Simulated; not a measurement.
# HoS, PBE: a self-consistent calculation at fixed positions

Program: an electronic-structure code (development build), plane waves with its own PAW datasets. The cell is a known structure type with other elements put in, then strained and with its atoms displaced. It was generated, and needn't be a real material.

## Input

Lengths are in Å, energies in eV and positions fractional. Keys for the starting density, mixing and convergence are left out.

```yaml
crystal:
  lattice:
    - [-0.021839, 2.953454, 2.961689]
    - [2.909756, -0.023864, 2.963713]
    - [2.876391, 2.922114, 0.009502]
  atoms:
    - { symbol: Ho, position: [0.964247, 0.009397, 0.962306] }
    - { symbol: S, position: [0.5115, 0.438383, 0.553927] }
kpoints:
  mp_grid: { grid: [5, 5, 5], shift: [0.0, 0.0, 0.0] }
magnetization:
  spin_polarized: false
scf:
  occupations: { method: fermi_dirac }
  lower_state_search: "off"
hamiltonian:
  pseudopotentials: { kind: paw }
  xc: pbe
basis:
  ecutwfc: 420
```

## Result

- Free energy: -12223.0863 eV per cell, -6111.5431 eV per atom (its zero depends on the PAW datasets)
- Energy extrapolated to zero smearing: -12222.7400 eV per cell
- Valence electrons: 27
- k-points at the start of the run: 63
- Spin: not polarised

Electrons near each atom are the smooth valence density's integral over a sphere (radii in Å: Ho 1.40, S 1.32). The spheres may overlap, only waves up to 11 Å⁻¹ are summed, and the values aren't ionic charges.

| Atom | Electrons |
|---|---|
| Ho 1 | 18.96 |
| S 2 | 5.40 |

Long-wave Fourier components of the smooth valence density, as its integral over the cell times exp(-iG·r), in electrons:

| h k l | d, Å | Re | Im |
|---|---|---|---|
| 0 1 0 | 3.414 | 11.7 | -2.14 |
| 1 0 0 | 3.411 | 11.1 | 3.54 |
| 1 1 1 | 3.377 | 10.3 | 5.85 |
| 0 0 1 | 3.362 | 11.2 | 4.54 |
| 1 1 0 | 2.958 | 15.8 | 3.04 |
| 1 0 1 | 2.949 | 14.4 | 4.93 |
| 0 1 1 | 2.904 | 15.7 | 2.48 |
| 2 1 1 | 2.091 | 9.03 | 5.75 |
| 1 -1 0 | 2.089 | 10.4 | 2.36 |
| 0 1 -1 | 2.086 | 10.2 | -2.26 |
| 1 2 1 | 2.076 | 10.2 | 3.67 |
| 1 0 -1 | 2.068 | 10.8 | 0.12 |
| 1 1 2 | 2.050 | 8.64 | 5.50 |
| 2 0 1 | 1.786 | 6.06 | 5.33 |

This state isn't known to be the ground state.
